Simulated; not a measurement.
# Sn8Pt2, r2SCAN with spin-orbit coupling: a self-consistent calculation at fixed positions

Program: an electronic-structure code (development build), plane waves with its own PAW datasets. The cell is strained, with displaced atoms. It was generated, and needn't be a real material.

## Input

Lengths are in Å, energies in eV and positions fractional. Keys for the starting density, mixing and convergence are left out.

```yaml
crystal:
  lattice:
    - [-6.375858, 0.018327, 0.004053]
    - [0.01841, -6.423003, 0.000523]
    - [-0.01281, 3.211039, 5.673906]
  atoms:
    - { symbol: Sn, position: [0.838706, 0.800444, 0.258329] }
    - { symbol: Sn, position: [0.186467, 0.46179, 0.239756] }
    - { symbol: Sn, position: [0.682863, 0.314897, 0.246656] }
    - { symbol: Sn, position: [0.3114, 0.953386, 0.253074] }
    - { symbol: Pt, position: [0.026248, 0.994041, 0.975239] }
    - { symbol: Pt, position: [0.493198, 0.496125, 0.983278] }
    - { symbol: Sn, position: [0.679214, 0.725666, 0.733196] }
    - { symbol: Sn, position: [0.317491, 0.046543, 0.759856] }
    - { symbol: Sn, position: [0.80957, 0.186959, 0.743108] }
    - { symbol: Sn, position: [0.15639, 0.55928, 0.771351] }
kpoints:
  mp_grid: { grid: [3, 3, 3], shift: [0.0, 0.0, 0.0] }
magnetization:
  noncollinear: true
  spin_orbit: true
scf:
  occupations: { method: fermi_dirac }
hamiltonian:
  pseudopotentials: { kind: paw_fr }
  xc: r2scan
basis:
  ecutwfc: 500
```

## Result

- Free energy: -73252.1817 eV per cell, -7325.2182 eV per atom (its zero depends on the PAW datasets)
- Energy extrapolated to zero smearing: -73252.1148 eV per cell
- Valence electrons: 148
- k-points at the start of the run: 14
- Spin: spinor wavefunctions, with every site's spin moment under 0.01 μB

Electrons near each atom are the smooth valence density's integral over a sphere (radii in Å: Sn 1.40, Pt 1.40). The spheres may overlap, only waves up to 11 Å⁻¹ are summed, and the values aren't ionic charges.

| Atom | Electrons |
|---|---|
| Sn 1 | 12.23 |
| Sn 2 | 12.29 |
| Sn 3 | 12.22 |
| Sn 4 | 12.26 |
| Pt 5 | 17.33 |
| Pt 6 | 17.16 |
| Sn 7 | 12.25 |
| Sn 8 | 12.40 |
| Sn 9 | 12.30 |
| Sn 10 | 12.32 |

Long-wave Fourier components of the smooth valence density, as the integral over the cell of the density times exp(-iG·r), in electrons:

| h k l | d, Å | Re | Im |
|---|---|---|---|
| 1 0 0 | 6.376 | 2.32 | -3.27 |
| 0 0 1 | 5.674 | 31.4 | 3.89 |
| 0 1 0 | 5.590 | 1.83 | 2.80 |
| 0 1 -1 | 5.589 | -1.45 | -6.21 |
| 1 0 1 | 4.241 | -0.94 | -6.53 |
| 1 0 -1 | 4.236 | 1.93 | -6.76 |
| 1 -1 1 | 4.215 | 11.3 | -0.86 |
| 1 -1 0 | 4.212 | 15.0 | -4.59 |
| 1 1 0 | 4.194 | 16.8 | 1.95 |
| 1 1 -1 | 4.191 | 17.6 | 1.08 |
| 0 1 1 | 3.260 | -2.05 | 2.86 |
| 0 1 -2 | 3.259 | -0.95 | -3.40 |
| 0 2 -1 | 3.212 | -13.2 | 0.63 |
| 2 0 0 | 3.188 | -19.8 | -3.94 |

This state isn't known to be the ground state.
